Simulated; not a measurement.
# Ti2Se2, r2SCAN: a self-consistent calculation at fixed positions

Program: an electronic-structure code (development build), plane waves with its own PAW datasets. The cell is a known structure type with other elements put in, at an estimated volume. It was generated, and needn't be a real material.

## Input

Lengths are in Å, energies in eV and positions fractional. Keys for the starting density, mixing and convergence are left out.

```yaml
crystal:
  lattice:
    - [5.49968972, 2.74984486, 2.74984486]
    - [2.74984486, 5.49968972, 2.74984486]
    - [2.74984486, 2.74984486, 5.49968972]
  atoms:
    - { symbol: Ti, position: [0.0, 0.0, 0.0], spin: 2.0 }
    - { symbol: Ti, position: [0.5, 0.5, 0.5], spin: 2.0 }
    - { symbol: Se, position: [0.25, 0.25, 0.25] }
    - { symbol: Se, position: [0.75, 0.75, 0.75] }
kpoints:
  mp_grid: { grid: [5, 5, 5], shift: [0.5, 0.5, 0.5] }
magnetization:
  spin_polarized: true
scf:
  occupations: { method: fermi_dirac, width: 0.0359 }
hamiltonian:
  pseudopotentials: { kind: paw }
  xc: r2scan
basis:
  ecutwfc: 500
```

## Result

- Free energy: -15969.3230 eV per cell, -3992.3307 eV per atom (its zero depends on the PAW datasets)
- Energy extrapolated to zero smearing: -15969.3197 eV per cell
- Valence electrons: 56
- k-points at the start of the run: 63 (the crystal's symmetry wasn't imposed)
- Spin: collinear
- Total spin moment of the cell: about 0.0 μB

Electrons near each atom are the smooth valence density's integral over a sphere (radii in Å: Ti 1.40, Se 1.40). The spheres may overlap, only waves up to 11 Å⁻¹ are summed, and the values aren't ionic charges. The spin moments are the program's own, from other spheres that don't overlap.

| Atom | Electrons | Spin moment, μB |
|---|---|---|
| Ti 1 | 10.63 | -1.49 |
| Ti 2 | 10.64 | 1.49 |
| Se 3 | 15.24 | 0.00 |
| Se 4 | 15.24 | 0.00 |

Long-wave Fourier components of the smooth valence density, as the integral over the cell of the density times exp(-iG·r), in electrons:

| h k l | d, Å | Re | Im |
|---|---|---|---|
| 0 1 1 | 3.175 | -7.45 | 0.00 |
| 1 0 1 | 3.175 | -7.45 | 0.00 |
| 1 1 0 | 3.175 | -7.45 | 0.00 |
| 2 2 2 | 3.175 | -7.38 | 0.00 |
| 1 1 2 | 2.750 | 34.2 | 0.00 |
| 1 2 1 | 2.750 | 34.2 | 0.00 |
| 2 1 1 | 2.750 | 34.2 | 0.00 |
| 0 1 -1 | 1.944 | 24.4 | 0.00 |
| 1 0 -1 | 1.944 | 24.4 | 0.00 |
| 1 -1 0 | 1.944 | 24.4 | 0.00 |
| 2 3 3 | 1.944 | 24.7 | 0.00 |
| 3 2 3 | 1.944 | 24.7 | 0.00 |
| 3 3 2 | 1.944 | 24.7 | 0.00 |
| 0 0 2 | 1.658 | -5.34 | 0.00 |

This state isn't known to be the ground state.
